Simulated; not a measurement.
# NaO2Cu, B3LYP: a self-consistent calculation at fixed positions

Program: an electronic-structure code (development build), plane waves with its own PAW datasets. The cell is strained, with displaced atoms. It was generated, and needn't be a real material.

## Input

Lengths are in Å, energies in eV and positions fractional. Keys for the starting density, mixing and convergence are left out.

```yaml
crystal:
  lattice:
    - [-0.022717, 2.596159, 0.040958]
    - [3.06411, -1.324338, -0.084654]
    - [0.042912, 1.220351, -5.157502]
  atoms:
    - { symbol: Na, position: [0.505788, 0.493848, 0.488663] }
    - { symbol: O, position: [0.312622, 0.860675, 0.215828] }
    - { symbol: O, position: [0.685118, 0.114702, 0.775379] }
    - { symbol: Cu, position: [0.004026, 0.024916, 0.996367], spin: 1.0 }
kpoints:
  mp_grid: { grid: [5, 4, 2], shift: [0, 0, 0] }
magnetization:
  spin_polarized: true
scf:
  occupations: { method: fermi_dirac, width: 0.0359 }
hamiltonian:
  pseudopotentials: { kind: paw }
  xc: b3lyp
basis:
  ecutwfc: 420
```

## Result

The hybrid ran on the mesh above. Its free energy and density were then corrected to a 8×6×4 mesh, by adding the change that a BLYP run showed between the two meshes.

- Free energy: -9259.3915 eV per cell, -2314.8479 eV per atom (its zero depends on the PAW datasets)
- Valence electrons: 40
- k-points at the start of the run: 22
- Spin: collinear, with every site's spin moment under 0.01 μB

Electrons near each atom are the smooth valence density's integral over a sphere (radii in Å: Na 1.40, O 0.95, Cu 1.40). The spheres may overlap, only waves up to 11 Å⁻¹ are summed, and the values aren't ionic charges.

| Atom | Electrons |
|---|---|
| Na 1 | 8.64 |
| O 2 | 5.78 |
| O 3 | 5.83 |
| Cu 4 | 20.65 |

Long-wave Fourier components of the smooth valence density, as its integral over the cell times exp(-iG·r), in electrons:

| h k l | d, Å | Re | Im |
|---|---|---|---|
| 0 0 1 | 5.174 | 11.2 | -0.12 |
| 0 1 0 | 3.052 | 13.9 | -2.01 |
| 0 1 1 | 2.665 | 26.5 | -0.39 |
| 0 1 -1 | 2.593 | 14.7 | -2.81 |
| 0 0 2 | 2.587 | 12.0 | 1.08 |
| 1 -1 0 | 2.361 | 11.6 | 1.72 |
| 1 0 0 | 2.322 | 3.85 | -0.13 |
| 1 -1 1 | 2.320 | 2.66 | 2.12 |
| 1 0 1 | 2.306 | 11.3 | -0.08 |
| 1 -1 -1 | 2.010 | 7.18 | 1.91 |
| 0 1 2 | 2.004 | 3.63 | -2.50 |
| 1 0 -1 | 1.970 | 21.5 | -1.21 |
| 0 1 -2 | 1.944 | 0.40 | -1.83 |
| 1 0 2 | 1.941 | 6.09 | -0.34 |

This state isn't known to be the ground state.
